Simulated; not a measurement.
# Ni2Bi2, a composed functional: a self-consistent calculation at fixed positions

Program: an electronic-structure code (development build), plane waves with its own PAW datasets. The cell is a known structure type with other elements put in, at an estimated volume. It was generated, and needn't be a real material.

## Input

Lengths are in Å, energies in eV and positions fractional. Keys for the starting density, mixing and convergence are left out.

```yaml
crystal:
  lattice:
    - [4.122937, 0.0, 0.0]
    - [-2.061469, 3.570571, 0.0]
    - [0.0, 0.0, 5.374094]
  atoms:
    - { symbol: Ni, position: [0.0, 0.0, 0.0] }
    - { symbol: Ni, position: [0.0, 0.0, 0.5] }
    - { symbol: Bi, position: [0.3333, 0.6667, 0.25] }
    - { symbol: Bi, position: [0.6666, 0.3333, 0.75] }
kpoints:
  mp_grid: { grid: [3, 3, 2], shift: [0, 0, 0] }
magnetization:
  spin_polarized: false
scf:
  occupations: { method: fermi_dirac, width: 0.031 }
hamiltonian:
  pseudopotentials: { kind: paw }
  xc:
    exchange: pbe
    correlation: pbe
    exx: { coeff: 0.194, omega: 0.293 }
basis:
  ecutwfc: 420
```

## Result

The hybrid ran on the mesh above. Its free energy and density were then corrected to a 5×5×4 mesh, by adding the change that a PBE run showed between the two meshes.

- Free energy: -36475.3577 eV per cell, -9118.8394 eV per atom (its zero depends on the PAW datasets)
- Valence electrons: 66
- k-points at the start of the run: 8
- Spin: not polarised

Electrons near each atom are the smooth valence density's integral over a sphere (radii in Å: Ni 1.38, Bi 1.40). The spheres may overlap, only waves up to 11 Å⁻¹ are summed, and the values aren't ionic charges.

| Atom | Electrons |
|---|---|
| Ni 1 | 17.73 |
| Ni 2 | 17.73 |
| Bi 3 | 12.90 |
| Bi 4 | 12.90 |

Long-wave Fourier components of the smooth valence density, as its integral over the cell times exp(-iG·r), in electrons:

| h k l | d, Å | Re | Im |
|---|---|---|---|
| 0 1 0 | 3.571 | 20.2 | 0.00 |
| 1 0 0 | 3.571 | 20.2 | 0.00 |
| 1 -1 0 | 3.571 | 20.2 | 0.00 |
| 0 1 1 | 2.974 | 13.5 | 0.00 |
| 0 1 -1 | 2.974 | -13.5 | 0.00 |
| 1 0 1 | 2.974 | -13.5 | 0.00 |
| 1 0 -1 | 2.974 | 13.5 | 0.00 |
| 1 -1 1 | 2.974 | 13.5 | 0.00 |
| 1 -1 -1 | 2.974 | -13.5 | 0.00 |
| 0 0 2 | 2.687 | 12.0 | 0.00 |
| 0 1 2 | 2.147 | 27.2 | 0.00 |
| 0 1 -2 | 2.147 | 27.2 | 0.00 |
| 1 0 2 | 2.147 | 27.2 | 0.00 |
| 1 0 -2 | 2.147 | 27.2 | 0.00 |

This state isn't known to be the ground state.
